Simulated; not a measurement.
# IrBa2H, PBE: a self-consistent calculation at fixed positions

Program: an electronic-structure code (development build), plane waves with its own PAW datasets. The cell is a known structure type with other elements put in, then strained and with its atoms displaced. It was generated, and needn't be a real material.

## Input

Lengths are in Å, energies in eV and positions fractional. Keys for the starting density, mixing and convergence are left out.

```yaml
crystal:
  lattice:
    - [4.117442, -0.005459, -0.014844]
    - [-2.063449, 3.574658, 0.004303]
    - [-0.022035, -2.387393, 6.987715]
  atoms:
    - { symbol: Ir, position: [0.496066, 0.968446, 0.489236] }
    - { symbol: Ba, position: [0.205707, 0.40982, 0.726606] }
    - { symbol: Ba, position: [0.751907, 0.55002, 0.324639] }
    - { symbol: H, position: [0.932653, 0.992947, 0.010297] }
kpoints:
  mp_grid: { grid: [5, 5, 3], shift: [0.0, 0.0, 0.5] }
magnetization:
  spin_polarized: false
scf:
  occupations: { method: methfessel_paxton, width: 0.1961 }
  lower_state_search: "off"
hamiltonian:
  pseudopotentials: { kind: paw }
  xc: pbe
basis:
  ecutwfc: 420
```

## Result

- Free energy: -23849.0199 eV per cell, -5962.2550 eV per atom (its zero depends on the PAW datasets)
- Energy extrapolated to zero smearing: -23849.0214 eV per cell
- Valence electrons: 38
- k-points at the start of the run: 38
- Spin: not polarised

Electrons near each atom are the smooth valence density's integral over a sphere (radii in Å: Ir 1.40, Ba 1.40, H 0.66). The spheres may overlap, only waves up to 11 Å⁻¹ are summed, and the values aren't ionic charges.

| Atom | Electrons |
|---|---|
| Ir 1 | 16.47 |
| Ba 2 | 7.56 |
| Ba 3 | 7.78 |
| H 4 | 0.58 |

Long-wave Fourier components of the smooth valence density, as its integral over the cell times exp(-iG·r), in electrons:

| h k l | d, Å | Re | Im |
|---|---|---|---|
| 0 0 1 | 6.986 | -19.2 | -0.36 |
| 1 -1 0 | 3.524 | -8.03 | 2.39 |
| 0 1 -1 | 3.522 | -11.8 | -1.73 |
| 1 0 0 | 3.509 | -9.51 | 0.25 |
| 0 0 2 | 3.493 | 5.49 | 3.69 |
| 1 0 -1 | 3.381 | 4.09 | -2.45 |
| 0 1 0 | 3.379 | 4.35 | 1.28 |
| 1 -1 1 | 3.375 | 3.71 | 0.37 |
| 1 -1 -1 | 2.958 | 15.9 | -1.10 |
| 0 1 -2 | 2.954 | 16.7 | 3.66 |
| 1 0 1 | 2.937 | 16.6 | 1.00 |
| 1 0 -2 | 2.724 | -6.13 | 2.45 |
| 0 1 1 | 2.716 | -4.21 | -2.51 |
| 1 -1 2 | 2.711 | -6.68 | 0.01 |

This state isn't known to be the ground state.
